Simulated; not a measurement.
# Hg, r2SCAN: a self-consistent calculation at fixed positions

Program: an electronic-structure code (development build), plane waves with its own PAW datasets. The cell is a known structure type with other elements put in, at an estimated volume. It was generated, and needn't be a real material.

## Input

Lengths are in Å, energies in eV and positions fractional. Keys for the starting density, mixing and convergence are left out.

```yaml
crystal:
  lattice:
    - [4.073755, 0.0, 0.0]
    - [-0.051111, 8.135034, 0.0]
    - [-1.8159, -3.922572, 8.978254]
  atoms:
    - { symbol: Hg, position: [0.24814, 0.15961, 0.98078] }
kpoints:
  mp_grid: { grid: [5, 3, 2], shift: [0.0, 0.0, 0.0] }
magnetization:
  spin_polarized: false
scf:
  occupations: { method: fermi_dirac, width: 0.1105 }
  lower_state_search: "off"
hamiltonian:
  pseudopotentials: { kind: paw }
  xc: r2scan
basis:
  ecutwfc: 500
```

## Result

- Free energy: -13827.4000 eV per cell, -13827.4000 eV per atom (its zero depends on the PAW datasets)
- Energy extrapolated to zero smearing: -13827.4000 eV per cell
- Valence electrons: 20
- k-points at the start of the run: 16
- Spin: not polarised

Electrons near each atom are the smooth valence density's integral over a sphere (radii in Å: Hg 1.40). The spheres may overlap, only waves up to 11 Å⁻¹ are summed, and the values aren't ionic charges.

| Atom | Electrons |
|---|---|
| Hg 1 | 18.49 |

Long-wave Fourier components of the smooth valence density, as its integral over the cell times exp(-iG·r), in electrons:

| h k l | d, Å | Re | Im |
|---|---|---|---|
| 0 0 1 | 8.978 | 18.7 | 2.27 |
| 0 1 0 | 7.455 | 9.89 | -15.5 |
| 0 1 -1 | 7.365 | 7.94 | -16.6 |
| 0 1 1 | 4.859 | 10.5 | -12.8 |
| 0 1 -2 | 4.784 | 5.27 | -15.6 |
| 0 0 2 | 4.489 | 15.6 | 3.84 |
| 0 2 -1 | 4.067 | -8.08 | -13.0 |
| 1 0 0 | 3.991 | 0.18 | -15.2 |
| 1 0 -1 | 3.953 | -1.64 | -15.0 |
| 0 2 0 | 3.727 | -6.17 | -13.3 |
| 0 2 -2 | 3.682 | -9.09 | -11.3 |
| 1 -1 0 | 3.651 | 12.3 | -7.63 |
| 1 1 -1 | 3.632 | -12.9 | -6.38 |
| 1 0 1 | 3.402 | 1.82 | -13.7 |

This state isn't known to be the ground state.
